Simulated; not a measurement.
# H4K2N2, r2SCAN: a self-consistent calculation at fixed positions

Program: an electronic-structure code (development build), plane waves with its own PAW datasets. The cell is strained, with displaced atoms. It was generated, and needn't be a real material.

## Input

Lengths are in Å, energies in eV and positions fractional. Keys for the starting density, mixing and convergence are left out.

```yaml
crystal:
  lattice:
    - [4.65437, -0.055315, 0.040276]
    - [-0.047089, 3.94997, 0.005204]
    - [-0.583873, 0.015838, 6.136189]
  atoms:
    - { symbol: H, position: [0.300195, 0.034893, 0.881653] }
    - { symbol: H, position: [0.723788, 0.533062, 0.108166] }
    - { symbol: H, position: [0.707203, 0.958134, 0.108186] }
    - { symbol: H, position: [0.300757, 0.447756, 0.882415] }
    - { symbol: K, position: [0.244681, 0.252413, 0.304789] }
    - { symbol: K, position: [0.779153, 0.742869, 0.699391] }
    - { symbol: "N", position: [0.277467, 0.233267, 0.758385] }
    - { symbol: "N", position: [0.732579, 0.734801, 0.210874] }
kpoints:
  mp_grid: { grid: [4, 5, 3], shift: [0.0, 0.0, 0.5] }
magnetization:
  spin_polarized: false
scf:
  occupations: { method: cold, width: 0.0966 }
  lower_state_search: "off"
hamiltonian:
  pseudopotentials: { kind: paw }
  xc: r2scan
basis:
  ecutwfc: 500
```

## Result

- Free energy: -3921.2588 eV per cell, -490.1574 eV per atom (its zero depends on the PAW datasets)
- Energy extrapolated to zero smearing: -3921.2588 eV per cell
- Valence electrons: 32
- k-points at the start of the run: 31
- Spin: not polarised

Electrons near each atom are the smooth valence density's integral over a sphere (radii in Å: H 0.66, K 1.40, N 1.02). The spheres may overlap, only waves up to 11 Å⁻¹ are summed, and the values aren't ionic charges.

| Atom | Electrons |
|---|---|
| H 1 | 0.87 |
| H 2 | 0.98 |
| H 3 | 0.87 |
| H 4 | 0.80 |
| K 5 | 7.83 |
| K 6 | 7.83 |
| N 7 | 5.00 |
| N 8 | 5.12 |

Long-wave Fourier components of the smooth valence density, as the integral over the cell of the density times exp(-iG·r), in electrons:

| h k l | d, Å | Re | Im |
|---|---|---|---|
| 0 0 1 | 6.141 | -0.93 | 0.28 |
| 1 0 0 | 4.636 | -0.58 | -0.02 |
| 0 1 0 | 3.949 | -0.32 | 0.00 |
| 1 0 -1 | 3.864 | 0.55 | 0.54 |
| 1 0 1 | 3.556 | -2.53 | 1.44 |
| 0 1 1 | 3.326 | -2.20 | 1.51 |
| 0 1 -1 | 3.317 | 2.29 | 0.23 |
| 0 0 2 | 3.071 | -14.7 | -1.08 |
| 1 -1 0 | 3.042 | 17.8 | -1.92 |
| 1 1 0 | 2.972 | -17.6 | 0.12 |
| 1 -1 -1 | 2.792 | -4.01 | 0.28 |
| 1 1 -1 | 2.733 | 3.30 | -0.20 |
| 1 0 -2 | 2.668 | -9.15 | 0.73 |
| 1 -1 1 | 2.664 | 0.49 | 0.08 |

This state isn't known to be the ground state.
